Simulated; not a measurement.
# CuC2N2S2Sn2B2Ca, r2SCAN: a self-consistent calculation at fixed positions

Program: an electronic-structure code (development build), plane waves with its own PAW datasets. The cell is a stack of two films. It was generated, and needn't be a real material.

## Input

Lengths are in Å, energies in eV and positions fractional. Keys for the starting density, mixing and convergence are left out.

```yaml
crystal:
  lattice:
    - [4.111779, -0.052917, -0.028201]
    - [1.833399, 5.588247, -0.208696]
    - [-0.068989, -0.351326, 9.950247]
  atoms:
    - { symbol: Cu, position: [0.024384, 0.300088, 0.273275] }
    - { symbol: C, position: [0.239357, 0.766091, 0.151902] }
    - { symbol: C, position: [0.815326, 0.829411, 0.385593] }
    - { symbol: "N", position: [0.877263, 0.616753, 0.350831] }
    - { symbol: "N", position: [0.195181, 0.964274, 0.182323] }
    - { symbol: S, position: [0.324705, 0.465344, 0.117295] }
    - { symbol: S, position: [0.705431, 0.140557, 0.417483] }
    - { symbol: Sn, position: [0.128685, 0.876335, 0.77221] }
    - { symbol: Sn, position: [0.318098, 0.474016, 0.880917] }
    - { symbol: B, position: [0.926702, 0.260009, 0.929599] }
    - { symbol: B, position: [0.497994, 0.116994, 0.714408] }
    - { symbol: Ca, position: [0.782886, 0.558347, 0.608509] }
kpoints:
  mp_grid: { grid: [5, 3, 2], shift: [0.5, 0.5, 0.0] }
magnetization:
  spin_polarized: false
scf:
  occupations: { method: methfessel_paxton, width: 0.0315 }
  lower_state_search: "off"
hamiltonian:
  pseudopotentials: { kind: paw }
  xc: r2scan
basis:
  ecutwfc: 500
```

## Result

- Free energy: -23919.8087 eV per cell, -1993.3174 eV per atom (its zero depends on the PAW datasets)
- Energy extrapolated to zero smearing: -23919.8086 eV per cell
- Valence electrons: 93
- k-points at the start of the run: 16
- Spin: not polarised

Electrons near each atom are the smooth valence density's integral over a sphere (radii in Å: Cu 1.40, C 1.06, N 1.02, S 1.32, Sn 1.40, B 1.15, Ca 1.40). The spheres may overlap, only waves up to 11 Å⁻¹ are summed, and the values aren't ionic charges.

| Atom | Electrons |
|---|---|
| Cu 1 | 18.77 |
| C 2 | 4.87 |
| C 3 | 4.49 |
| N 4 | 5.29 |
| N 5 | 5.39 |
| S 6 | 5.73 |
| S 7 | 5.50 |
| Sn 8 | 12.40 |
| Sn 9 | 12.51 |
| B 10 | 2.30 |
| B 11 | 2.25 |
| Ca 12 | 8.36 |

Long-wave Fourier components of the smooth valence density, as its integral over the cell times exp(-iG·r), in electrons:

| h k l | d, Å | Re | Im |
|---|---|---|---|
| 0 0 1 | 9.931 | 1.34 | -6.79 |
| 0 1 0 | 5.601 | -12.9 | -5.83 |
| 0 1 -1 | 5.032 | 12.4 | -2.68 |
| 0 0 2 | 4.966 | -27.5 | 12.7 |
| 0 1 1 | 4.738 | -20.4 | 0.70 |
| 1 0 0 | 3.923 | 22.7 | -12.2 |
| 0 1 -2 | 3.853 | -13.2 | 7.71 |
| 1 1 0 | 3.791 | 3.02 | -6.21 |
| 1 0 1 | 3.659 | -1.60 | -36.9 |
| 1 0 -1 | 3.639 | -9.50 | -7.90 |
| 0 1 2 | 3.592 | 1.55 | 1.81 |
| 1 1 -1 | 3.589 | 27.5 | -5.27 |
| 1 1 1 | 3.496 | -2.73 | 21.4 |
| 0 0 3 | 3.310 | -1.31 | 10.0 |

This state isn't known to be the ground state.
